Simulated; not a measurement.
# Bi2Se2Te, PBE: a self-consistent calculation at fixed positions

Program: an electronic-structure code (development build), plane waves with its own PAW datasets. The cell is strained, with displaced atoms. It was generated, and needn't be a real material.

## Input

Lengths are in Å, energies in eV and positions fractional. Keys for the starting density, mixing and convergence are left out.

```yaml
crystal:
  lattice:
    - [4.24585, 0.001305, -0.010483]
    - [-2.121795, 3.574051, 0.037708]
    - [-2.146887, 1.27796, 9.579259]
  atoms:
    - { symbol: Bi, position: [0.395316, 0.616047, 0.197477] }
    - { symbol: Bi, position: [0.566057, 0.399626, 0.79347] }
    - { symbol: Se, position: [0.234491, 0.778003, 0.657755] }
    - { symbol: Se, position: [0.772288, 0.163143, 0.375244] }
    - { symbol: Te, position: [0.014132, 0.005681, 0.020636] }
kpoints:
  mp_grid: { grid: [5, 5, 2], shift: [0.0, 0.0, 0.0] }
magnetization:
  spin_polarized: false
scf:
  occupations: { method: methfessel_paxton, width: 0.0319 }
  lower_state_search: "off"
hamiltonian:
  pseudopotentials: { kind: paw }
  xc: pbe
basis:
  ecutwfc: 420
```

## Result

- Free energy: -42711.8154 eV per cell, -8542.3631 eV per atom (its zero depends on the PAW datasets)
- Energy extrapolated to zero smearing: -42711.8154 eV per cell
- Valence electrons: 78
- k-points at the start of the run: 26
- Spin: not polarised

Electrons near each atom are the smooth valence density's integral over a sphere (radii in Å: Bi 1.40, Se 1.40, Te 1.40). The spheres may overlap, only waves up to 11 Å⁻¹ are summed, and the values aren't ionic charges.

| Atom | Electrons |
|---|---|
| Bi 1 | 12.76 |
| Bi 2 | 12.78 |
| Se 3 | 15.02 |
| Se 4 | 14.88 |
| Te 5 | 14.24 |

Long-wave Fourier components of the smooth valence density, as its integral over the cell times exp(-iG·r), in electrons:

| h k l | d, Å | Re | Im |
|---|---|---|---|
| 0 0 1 | 9.562 | 3.85 | 0.23 |
| 0 0 2 | 4.781 | -11.5 | -3.03 |
| 1 -1 -1 | 3.626 | 1.07 | -1.71 |
| 1 0 0 | 3.625 | -2.23 | -2.95 |
| 0 1 0 | 3.539 | 4.76 | 1.87 |
| 1 0 -1 | 3.534 | -5.26 | -0.85 |
| 1 -1 0 | 3.525 | -3.92 | 4.83 |
| 0 1 1 | 3.483 | -5.44 | -3.70 |
| 1 -1 -2 | 3.271 | 10.5 | 0.46 |
| 1 0 1 | 3.261 | 13.1 | -6.06 |
| 0 0 3 | 3.187 | 15.1 | -11.0 |
| 0 1 -1 | 3.176 | 6.92 | 5.23 |
| 1 0 -2 | 3.074 | 46.1 | 6.53 |
| 1 -1 1 | 3.060 | 44.4 | -4.79 |

This state isn't known to be the ground state.
